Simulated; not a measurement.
# Ge3Pd2RuMn3, r2SCAN: a self-consistent calculation at fixed positions

Program: an electronic-structure code (development build), plane waves with its own PAW datasets. The cell is a crystal's, with a point defect. It was generated, and needn't be a real material.

## Input

Lengths are in Å, energies in eV and positions fractional. Keys for the starting density, mixing and convergence are left out.

```yaml
crystal:
  lattice:
    - [3.24453, 5.674408, 0.020011]
    - [-3.340474, 5.729801, 0.019261]
    - [0.000404, 0.012216, 3.559316]
  atoms:
    - { symbol: Ge, position: [0.336649, 0.328987, 0.997769] }
    - { symbol: Ge, position: [0.669786, 0.677325, 0.997045] }
    - { symbol: Ge, position: [0.990576, 0.002776, 0.505308] }
    - { symbol: Pd, position: [0.254198, 0.749666, 0.996492] }
    - { symbol: Pd, position: [0.741611, 0.003256, 0.99515] }
    - { symbol: Ru, position: [0.996672, 0.257776, 0.998608] }
    - { symbol: Mn, position: [0.585335, 0.412904, 0.499862] }
    - { symbol: Mn, position: [0.409531, 0.995032, 0.498237] }
    - { symbol: Mn, position: [0.999366, 0.588073, 0.505376] }
kpoints:
  mp_grid: { grid: [3, 3, 5], shift: [0.0, 0.0, 0.5] }
magnetization:
  spin_polarized: false
scf:
  occupations: { method: fermi_dirac, width: 0.0548 }
  lower_state_search: "off"
hamiltonian:
  pseudopotentials: { kind: paw }
  xc: r2scan
basis:
  ecutwfc: 500
```

## Result

- Free energy: -44479.0761 eV per cell, -4942.1196 eV per atom (its zero depends on the PAW datasets)
- Energy extrapolated to zero smearing: -44478.9928 eV per cell
- Valence electrons: 139
- k-points at the start of the run: 23
- Spin: not polarised

Electrons near each atom are the smooth valence density's integral over a sphere (radii in Å: Ge 1.40, Pd 1.40, Ru 1.40, Mn 1.40). The spheres may overlap, only waves up to 11 Å⁻¹ are summed, and the values aren't ionic charges.

| Atom | Electrons |
|---|---|
| Ge 1 | 13.26 |
| Ge 2 | 13.29 |
| Ge 3 | 13.60 |
| Pd 4 | 17.58 |
| Pd 5 | 17.66 |
| Ru 6 | 15.28 |
| Mn 7 | 14.27 |
| Mn 8 | 14.31 |
| Mn 9 | 14.29 |

Long-wave Fourier components of the smooth valence density, as its integral over the cell times exp(-iG·r), in electrons:

| h k l | d, Å | Re | Im |
|---|---|---|---|
| 0 1 0 | 5.744 | 6.70 | 2.20 |
| 1 1 0 | 5.701 | 4.85 | 2.24 |
| 1 0 0 | 5.661 | 3.10 | 0.93 |
| 0 0 1 | 3.559 | 13.6 | 1.75 |
| 1 2 0 | 3.316 | 6.80 | 2.75 |
| 1 -1 0 | 3.292 | 2.66 | 2.92 |
| 2 1 0 | 3.268 | 2.62 | -2.90 |
| 0 1 1 | 3.030 | -0.46 | 1.85 |
| 1 1 1 | 3.029 | -2.56 | 2.22 |
| 0 1 -1 | 3.021 | 0.32 | 1.61 |
| 1 0 1 | 3.018 | -3.51 | 0.74 |
| 1 1 -1 | 3.010 | -1.56 | 1.86 |
| 1 0 -1 | 3.008 | -3.07 | -0.64 |
| 0 2 0 | 2.872 | 8.46 | 1.11 |

This state isn't known to be the ground state.
